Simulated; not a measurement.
# Cu4Ca2S4, PBE: a self-consistent calculation at fixed positions

Program: an electronic-structure code (development build), plane waves with its own PAW datasets. The cell is disordered. It was generated, and needn't be a real material.

## Input

Lengths are in Å, energies in eV and positions fractional. Keys for the starting density, mixing and convergence are left out.

```yaml
crystal:
  lattice:
    - [5.441563, -0.044915, 0.445087]
    - [0.076338, 5.679399, -0.043338]
    - [-0.092757, -1.125355, 6.328424]
  atoms:
    - { symbol: Cu, position: [0.150072, 0.283938, 0.993889] }
    - { symbol: Cu, position: [0.905399, 0.607793, 0.750519] }
    - { symbol: Cu, position: [0.436033, 0.248847, 0.551213] }
    - { symbol: Cu, position: [0.337356, 0.829208, 0.923193] }
    - { symbol: Ca, position: [0.638072, 0.471382, 0.129082] }
    - { symbol: Ca, position: [0.858915, 0.002908, 0.274394] }
    - { symbol: S, position: [0.572523, 0.750648, 0.542827] }
    - { symbol: S, position: [0.094508, 0.980974, 0.649014] }
    - { symbol: S, position: [0.218264, 0.687865, 0.350797] }
    - { symbol: S, position: [0.693034, 0.070017, 0.801896] }
kpoints:
  mp_grid: { grid: [4, 3, 3], shift: [0.5, 0.5, 0.0] }
magnetization:
  spin_polarized: false
scf:
  occupations: { method: fermi_dirac }
  lower_state_search: "off"
hamiltonian:
  pseudopotentials: { kind: paw }
  xc: pbe
basis:
  ecutwfc: 420
```

## Result

- Free energy: -33740.2824 eV per cell, -3374.0282 eV per atom (its zero depends on the PAW datasets)
- Energy extrapolated to zero smearing: -33740.1937 eV per cell
- Valence electrons: 120
- k-points at the start of the run: 18
- Spin: not polarised

Electrons near each atom are the smooth valence density's integral over a sphere (radii in Å: Cu 1.40, Ca 1.40, S 1.32). The spheres may overlap, only waves up to 11 Å⁻¹ are summed, and the values aren't ionic charges.

| Atom | Electrons |
|---|---|
| Cu 1 | 18.23 |
| Cu 2 | 18.21 |
| Cu 3 | 18.18 |
| Cu 4 | 18.22 |
| Ca 5 | 8.54 |
| Ca 6 | 8.47 |
| S 7 | 5.36 |
| S 8 | 5.40 |
| S 9 | 5.29 |
| S 10 | 5.34 |

Long-wave Fourier components of the smooth valence density, as its integral over the cell times exp(-iG·r), in electrons:

| h k l | d, Å | Re | Im |
|---|---|---|---|
| 0 0 1 | 6.305 | 12.1 | 23.8 |
| 0 1 0 | 5.584 | -1.61 | -2.20 |
| 1 0 0 | 5.447 | -1.60 | -14.5 |
| 0 1 -1 | 4.622 | 6.05 | 7.69 |
| 1 0 1 | 4.271 | 17.0 | -9.72 |
| 1 0 -1 | 3.987 | 9.39 | -17.4 |
| 1 1 0 | 3.933 | -14.5 | -2.67 |
| 1 -1 0 | 3.866 | 1.71 | -13.8 |
| 0 1 1 | 3.845 | -11.6 | 1.19 |
| 1 -1 1 | 3.590 | 9.50 | 7.18 |
| 1 1 -1 | 3.462 | -3.48 | -9.66 |
| 1 1 1 | 3.224 | 2.29 | -51.6 |
| 0 0 2 | 3.152 | 13.1 | 0.94 |
| 1 -1 -1 | 3.064 | -26.5 | 31.7 |

This state isn't known to be the ground state.
